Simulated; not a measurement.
# Rb4P6, PBE: a self-consistent calculation at fixed positions

Program: an electronic-structure code (development build), plane waves with its own PAW datasets. The cell is a known structure type with other elements put in, at an estimated volume. It was generated, and needn't be a real material.

## Input

Lengths are in Å, energies in eV and positions fractional. Keys for the starting density, mixing and convergence are left out.

```yaml
crystal:
  lattice:
    - [-4.956119, 0.0, 4.690719]
    - [4.956119, 0.0, 4.690719]
    - [0.0, 7.454556, 4.690719]
  atoms:
    - { symbol: Rb, position: [0.75, 0.25, 0.5] }
    - { symbol: Rb, position: [0.25, 0.75, 0.5] }
    - { symbol: P, position: [0.1246, 0.1246, 0.1424] }
    - { symbol: P, position: [0.267, 0.267, 0.8576] }
    - { symbol: P, position: [0.8754, 0.8754, 0.8576] }
    - { symbol: P, position: [0.733, 0.733, 0.1424] }
    - { symbol: P, position: [0.8565, 0.8565, 0.287] }
    - { symbol: P, position: [0.1435, 0.1435, 0.713] }
    - { symbol: Rb, position: [0.71227, 0.28773, 0.0] }
    - { symbol: Rb, position: [0.28773, 0.71227, 0.0] }
kpoints:
  mp_grid: { grid: [3, 3, 3], shift: [0.5, 0.5, 0.0] }
magnetization:
  spin_polarized: false
scf:
  occupations: { method: fermi_dirac, width: 0.06 }
  lower_state_search: "off"
hamiltonian:
  pseudopotentials: { kind: paw }
  xc: pbe
basis:
  ecutwfc: 420
```

## Result

- Free energy: -17607.9189 eV per cell, -1760.7919 eV per atom (its zero depends on the PAW datasets)
- Energy extrapolated to zero smearing: -17607.9188 eV per cell
- Valence electrons: 66
- k-points at the start of the run: 8
- Spin: not polarised

Electrons near each atom are the smooth valence density's integral over a sphere (radii in Å: Rb 1.40, P 1.39). The spheres may overlap, only waves up to 11 Å⁻¹ are summed, and the values aren't ionic charges.

| Atom | Electrons |
|---|---|
| Rb 1 | 7.45 |
| Rb 2 | 7.45 |
| P 3 | 4.77 |
| P 4 | 4.77 |
| P 5 | 4.77 |
| P 6 | 4.77 |
| P 7 | 4.75 |
| P 8 | 4.75 |
| Rb 9 | 7.46 |
| Rb 10 | 7.46 |

Long-wave Fourier components of the smooth valence density, as its integral over the cell times exp(-iG·r), in electrons:

| h k l | d, Å | Re | Im |
|---|---|---|---|
| 0 0 1 | 7.455 | 8.86 | 0.00 |
| 0 1 0 | 6.197 | 6.46 | 0.00 |
| 0 1 1 | 6.197 | 6.46 | 0.00 |
| 1 0 0 | 6.197 | 6.46 | 0.00 |
| 1 0 1 | 6.197 | 6.46 | 0.00 |
| 1 -1 0 | 4.956 | -3.41 | 0.00 |
| 1 1 1 | 4.691 | -4.00 | 0.00 |
| 1 -1 1 | 4.127 | 7.05 | 0.00 |
| 1 -1 -1 | 4.127 | 7.05 | 0.00 |
| 0 1 2 | 4.015 | -7.07 | 0.00 |
| 0 1 -1 | 4.015 | -7.07 | 0.00 |
| 1 0 2 | 4.015 | -7.07 | 0.00 |
| 1 0 -1 | 4.015 | -7.07 | 0.00 |
| 1 1 0 | 3.970 | 15.0 | 0.00 |

This state isn't known to be the ground state.
